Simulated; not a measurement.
# Mn4O4, PBE +U: a self-consistent calculation at fixed positions

Program: an electronic-structure code (development build), plane waves with its own PAW datasets. The cell is strained, with displaced atoms. It was generated, and needn't be a real material.

## Input

Lengths are in Å, energies in eV and positions fractional. Keys for the starting density, mixing and convergence are left out.

```yaml
crystal:
  lattice:
    - [-2.299474, 2.303019, 4.600314]
    - [2.30124, -2.298842, 4.599108]
    - [2.298712, 2.299286, 0.001486]
  atoms:
    - { symbol: Mn, position: [0.979531, 0.990403, 0.026929], spin: 4.5 }
    - { symbol: Mn, position: [0.015549, 0.476636, 0.521883], spin: 4.5 }
    - { symbol: Mn, position: [0.494649, 0.997579, 0.456822], spin: 4.5 }
    - { symbol: Mn, position: [0.501537, 0.526653, 0.994987], spin: 4.5 }
    - { symbol: O, position: [0.283532, 0.242763, 0.962194] }
    - { symbol: O, position: [0.251733, 0.766313, 0.47663] }
    - { symbol: O, position: [0.730951, 0.247353, 0.505544] }
    - { symbol: O, position: [0.767102, 0.740791, 0.043479] }
kpoints:
  mp_grid: { grid: [4, 4, 6], shift: [0.0, 0.0, 0.0] }
magnetization:
  spin_polarized: true
  magnetic_field: 171.68
scf:
  occupations: { method: tetrahedron }
hamiltonian:
  pseudopotentials: { kind: paw }
  xc: pbe
  hubbard:
    projectors: all-electron-ortho-atomic
    sites: [{ species: Mn, l: d, u_eff: 5.32 }]
basis:
  ecutwfc: 420
```

## Result

- Free energy: -17861.3897 eV per cell, -2232.6737 eV per atom (its zero depends on the PAW datasets)
- Valence electrons: 84
- k-points at the start of the run: 52
- Spin: collinear
- Total spin moment of the cell: about 20.0 μB

Electrons near each atom are the smooth valence density's integral over a sphere (radii in Å: Mn 1.40, O 0.95). The spheres may overlap, only waves up to 11 Å⁻¹ are summed, and the values aren't ionic charges. The spin moments are the program's own, from other spheres that don't overlap.

| Atom | Electrons | Spin moment, μB |
|---|---|---|
| Mn 1 | 13.94 | 4.22 |
| Mn 2 | 13.84 | 4.28 |
| Mn 3 | 14.06 | 4.26 |
| Mn 4 | 13.93 | 4.31 |
| O 5 | 5.64 | 0.11 |
| O 6 | 5.65 | 0.12 |
| O 7 | 5.63 | 0.11 |
| O 8 | 5.67 | 0.12 |

Long-wave Fourier components of the smooth valence density, as its integral over the cell times exp(-iG·r), in electrons:

| h k l | d, Å | Re | Im |
|---|---|---|---|
| 1 0 0 | 5.313 | -1.49 | 0.14 |
| 0 1 0 | 5.312 | 0.91 | 1.18 |
| 1 1 0 | 4.600 | -0.38 | 0.22 |
| 1 -1 0 | 3.254 | -0.01 | 1.91 |
| 0 0 1 | 3.251 | 0.08 | -3.59 |
| 2 1 0 | 2.774 | -1.05 | 5.83 |
| 1 0 1 | 2.774 | 1.33 | 4.30 |
| 1 2 0 | 2.773 | 2.21 | 6.94 |
| 0 1 1 | 2.773 | 2.81 | -2.35 |
| 0 1 -1 | 2.773 | -3.67 | 9.40 |
| 1 0 -1 | 2.772 | -1.92 | 0.95 |
| 2 0 0 | 2.657 | 21.7 | 2.73 |
| 1 1 1 | 2.656 | 21.3 | 1.43 |
| 0 2 0 | 2.656 | 20.8 | 0.92 |

This state isn't known to be the ground state.
